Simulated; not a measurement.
# C2F2H3, r2SCAN: a self-consistent calculation at fixed positions

Program: an electronic-structure code (development build), plane waves with its own PAW datasets. The system is an isolated atom, molecule or cluster in a periodic box.

## Input

Lengths are in Å, energies in eV and positions fractional. Keys for the starting density, mixing and convergence are left out.

```yaml
crystal:
  lattice:
    - [13.624054, 0.0, 0.0]
    - [0.0, 13.624054, 0.0]
    - [0.0, 0.0, 13.624054]
  atoms:
    - { symbol: C, position: [0.5, 0.5, 0.5] }
    - { symbol: F, position: [0.600573794, 0.5, 0.5] }
    - { symbol: F, position: [0.449713103, 0.587099461, 0.5] }
    - { symbol: C, position: [0.446573911, 0.4074633, 0.5] }
    - { symbol: H, position: [0.433372994, 0.384598641, 0.57552372] }
    - { symbol: H, position: [0.376730205, 0.417301371, 0.46223814] }
    - { symbol: H, position: [0.490015784, 0.351895911, 0.46223814] }
kpoints:
  mp_grid: { grid: [1, 1, 1], shift: [0.0, 0.0, 0.0] }
magnetization:
  spin_polarized: true
scf:
  occupations: { method: fermi_dirac }
hamiltonian:
  pseudopotentials: { kind: paw }
  xc: r2scan
basis:
  ecutwfc: 500
```

## Result

- Free energy: -2168.1619 eV per cell, -309.7374 eV per atom (its zero depends on the PAW datasets)
- Energy extrapolated to zero smearing: -2168.1619 eV per cell
- Valence electrons: 25
- k-points at the start of the run: 1
- Spin: collinear
- Total spin moment of the cell: about 1.0 μB

Electrons near each atom are the smooth valence density's integral over a sphere (radii in Å: C 1.06, F 0.96, H 0.66). The spheres may overlap, only waves up to 11 Å⁻¹ are summed, and the values aren't ionic charges. The spin moments are the program's own, from other spheres that don't overlap.

| Atom | Electrons | Spin moment, μB |
|---|---|---|
| C 1 | 4.90 | 0.35 |
| F 2 | 6.82 | 0.06 |
| F 3 | 6.82 | 0.06 |
| C 4 | 4.73 | -0.02 |
| H 5 | 0.88 | 0.03 |
| H 6 | 0.87 | 0.01 |
| H 7 | 0.87 | 0.01 |

Long-wave Fourier components of the smooth valence density, as its integral over the cell times exp(-iG·r), in electrons:

| h k l | d, Å | Re | Im |
|---|---|---|---|
| 0 0 1 | 13.624 | -24.4 | -0.01 |
| 0 1 0 | 13.624 | -22.1 | -0.33 |
| 1 0 0 | 13.624 | -22.2 | -0.42 |
| 0 1 1 | 9.634 | 21.6 | 0.20 |
| 0 1 -1 | 9.634 | 21.6 | 0.20 |
| 1 0 1 | 9.634 | 21.7 | 0.32 |
| 1 0 -1 | 9.634 | 21.7 | 0.35 |
| 1 1 0 | 9.634 | 19.4 | -0.16 |
| 1 -1 0 | 9.634 | 19.8 | -0.51 |
| 1 1 1 | 7.866 | -19.0 | 0.33 |
| 1 1 -1 | 7.866 | -19.0 | 0.34 |
| 1 -1 1 | 7.866 | -19.2 | 0.49 |
| 1 -1 -1 | 7.866 | -19.3 | 0.40 |
| 0 0 2 | 6.812 | 22.6 | 0.07 |

This state isn't known to be the ground state.
